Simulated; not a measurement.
# Cr2Si2Ho2, PBE: a self-consistent calculation at fixed positions

Program: an electronic-structure code (development build), plane waves with its own PAW datasets. The cell is a known structure type with other elements put in, at an estimated volume. It was generated, and needn't be a real material.

## Input

Lengths are in Å, energies in eV and positions fractional. Keys for the starting density, mixing and convergence are left out.

```yaml
crystal:
  lattice:
    - [4.12559913, 0.0, 0.0]
    - [-2.06279956, 3.57287565, 0.0]
    - [0.0, 0.0, 7.33472954]
  atoms:
    - { symbol: Cr, position: [0.3333, 0.6667, 0.25], spin: 3.0 }
    - { symbol: Cr, position: [0.6666, 0.3333, 0.75], spin: 3.0 }
    - { symbol: Si, position: [0.3333, 0.6667, 0.75] }
    - { symbol: Si, position: [0.6666, 0.3333, 0.25] }
    - { symbol: Ho, position: [0.0, 0.0, 0.0], spin: 4.0 }
    - { symbol: Ho, position: [0.0, 0.0, 0.5], spin: 4.0 }
kpoints:
  mp_grid: { grid: [5, 5, 3], shift: [0.0, 0.0, 0.0] }
magnetization:
  spin_polarized: true
scf:
  occupations: { method: fermi_dirac }
hamiltonian:
  pseudopotentials: { kind: paw }
  xc: pbe
basis:
  ecutwfc: 420
```

## Result

- Free energy: -30666.4095 eV per cell, -5111.0683 eV per atom (its zero depends on the PAW datasets)
- Energy extrapolated to zero smearing: -30666.2535 eV per cell
- Valence electrons: 78
- k-points at the start of the run: 38 (the crystal's symmetry wasn't imposed)
- Spin: collinear
- Total spin moment of the cell: about 13.1 μB

Electrons near each atom are the smooth valence density's integral over a sphere (radii in Å: Cr 1.40, Si 1.40, Ho 1.40). The spheres may overlap, only waves up to 11 Å⁻¹ are summed, and the values aren't ionic charges. The spin moments are the program's own, from other spheres that don't overlap.

| Atom | Electrons | Spin moment, μB |
|---|---|---|
| Cr 1 | 13.56 | 2.46 |
| Cr 2 | 13.56 | 2.46 |
| Si 3 | 3.68 | -0.07 |
| Si 4 | 3.68 | -0.07 |
| Ho 5 | 19.00 | 3.68 |
| Ho 6 | 19.00 | 3.68 |

Long-wave Fourier components of the smooth valence density, as its integral over the cell times exp(-iG·r), in electrons:

| h k l | d, Å | Re | Im |
|---|---|---|---|
| 0 0 2 | 3.667 | 5.72 | 0.00 |
| 0 1 0 | 3.573 | 18.1 | 0.00 |
| 1 0 0 | 3.573 | 18.0 | 0.00 |
| 1 -1 0 | 3.573 | 18.0 | 0.00 |
| 0 1 1 | 3.212 | 14.7 | 0.00 |
| 0 1 -1 | 3.212 | -14.7 | 0.00 |
| 1 0 1 | 3.212 | -14.7 | 0.00 |
| 1 0 -1 | 3.212 | 14.7 | 0.00 |
| 1 -1 1 | 3.212 | 14.7 | 0.00 |
| 1 -1 -1 | 3.212 | -14.7 | 0.00 |
| 0 1 2 | 2.559 | 32.8 | 0.00 |
| 0 1 -2 | 2.559 | 32.8 | 0.00 |
| 1 0 2 | 2.559 | 32.8 | 0.00 |
| 1 0 -2 | 2.559 | 32.8 | 0.00 |

This state isn't known to be the ground state. An open f shell has many self-consistent states, and a run often ends in a higher one.
